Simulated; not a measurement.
# CoFe3N, PBE: a self-consistent calculation at fixed positions

Program: an electronic-structure code (development build), plane waves with its own PAW datasets. The cell is a known structure type with other elements put in, then strained and with its atoms displaced. It was generated, and needn't be a real material.

## Input

Lengths are in Å, energies in eV and positions fractional. Keys for the starting density, mixing and convergence are left out.

```yaml
crystal:
  lattice:
    - [3.68328, -0.067742, 0.071787]
    - [-0.067742, 3.786707, 0.05349]
    - [0.071787, 0.05349, 3.697898]
  atoms:
    - { symbol: Co, position: [0.988524, 0.997387, 0.997533], spin: 3, spin_axis: [1.0, 0.0, 0.0] }
    - { symbol: Fe, position: [0.989336, 0.503601, 0.509308], spin: 4, spin_axis: [-0.5, 0.86602, 0.0] }
    - { symbol: Fe, position: [0.483666, 0.993943, 0.496608], spin: 4, spin_axis: [-0.49999, -0.86603, 0.0] }
    - { symbol: Fe, position: [0.461703, 0.484763, 0.99326], spin: 4, spin_axis: [1.0, 1.0e-05, 0.0] }
    - { symbol: "N", position: [0.504432, 0.483652, 0.502146] }
kpoints:
  mp_grid: { grid: [5, 5, 5], shift: [0.5, 0.5, 0.5] }
magnetization:
  noncollinear: true
  spin_orbit: false
scf:
  occupations: { method: fermi_dirac }
hamiltonian:
  pseudopotentials: { kind: paw }
  xc: pbe
basis:
  ecutwfc: 420
```

## Result

- Free energy: -18951.6319 eV per cell, -3790.3264 eV per atom (its zero depends on the PAW datasets)
- Energy extrapolated to zero smearing: -18951.5410 eV per cell
- Valence electrons: 70
- k-points at the start of the run: 63
- Spin: spinor wavefunctions
- Total spin moment of the cell: about (8.0, -0.5, 0.0) μB

Electrons near each atom are the smooth valence density's integral over a sphere (radii in Å: Co 1.39, Fe 1.40, N 1.02). The spheres may overlap, only waves up to 11 Å⁻¹ are summed, and the values aren't ionic charges. The spin moments are the program's own, under a smooth weight round each atom that overlaps its neighbours', so an atom can show some of a neighbour's spin and they needn't add up to the total.

| Atom | Electrons | Spin moment (x, y, z), μB |
|---|---|---|
| Co 1 | 16.66 | 1.84, -0.12, 0.00 |
| Fe 2 | 16.65 | 1.91, -0.12, 0.00 |
| Fe 3 | 16.43 | 2.13, -0.14, 0.00 |
| Fe 4 | 16.58 | 2.00, -0.12, 0.00 |
| N 5 | 5.39 | 0.69, -0.04, 0.00 |

Long-wave Fourier components of the smooth valence density, as the integral over the cell of the density times exp(-iG·r), in electrons:

| h k l | d, Å | Re | Im |
|---|---|---|---|
| 0 1 0 | 3.784 | -2.61 | -0.61 |
| 0 0 1 | 3.695 | -2.60 | 1.28 |
| 1 0 0 | 3.679 | -2.23 | -2.38 |
| 1 -1 0 | 2.688 | 4.03 | 0.14 |
| 0 1 1 | 2.683 | 4.19 | -2.33 |
| 1 0 1 | 2.660 | 4.38 | -0.87 |
| 0 1 -1 | 2.605 | 4.03 | 0.00 |
| 1 1 0 | 2.590 | 3.49 | 2.75 |
| 1 0 -1 | 2.557 | 4.20 | -1.91 |
| 1 -1 1 | 2.182 | 34.9 | 3.85 |
| 1 1 1 | 2.171 | 34.1 | 5.59 |
| 1 -1 -1 | 2.166 | 34.7 | 3.34 |
| 1 1 -1 | 2.074 | 33.1 | 4.94 |
| 0 2 0 | 1.892 | 34.5 | 2.44 |

This state isn't known to be the ground state.
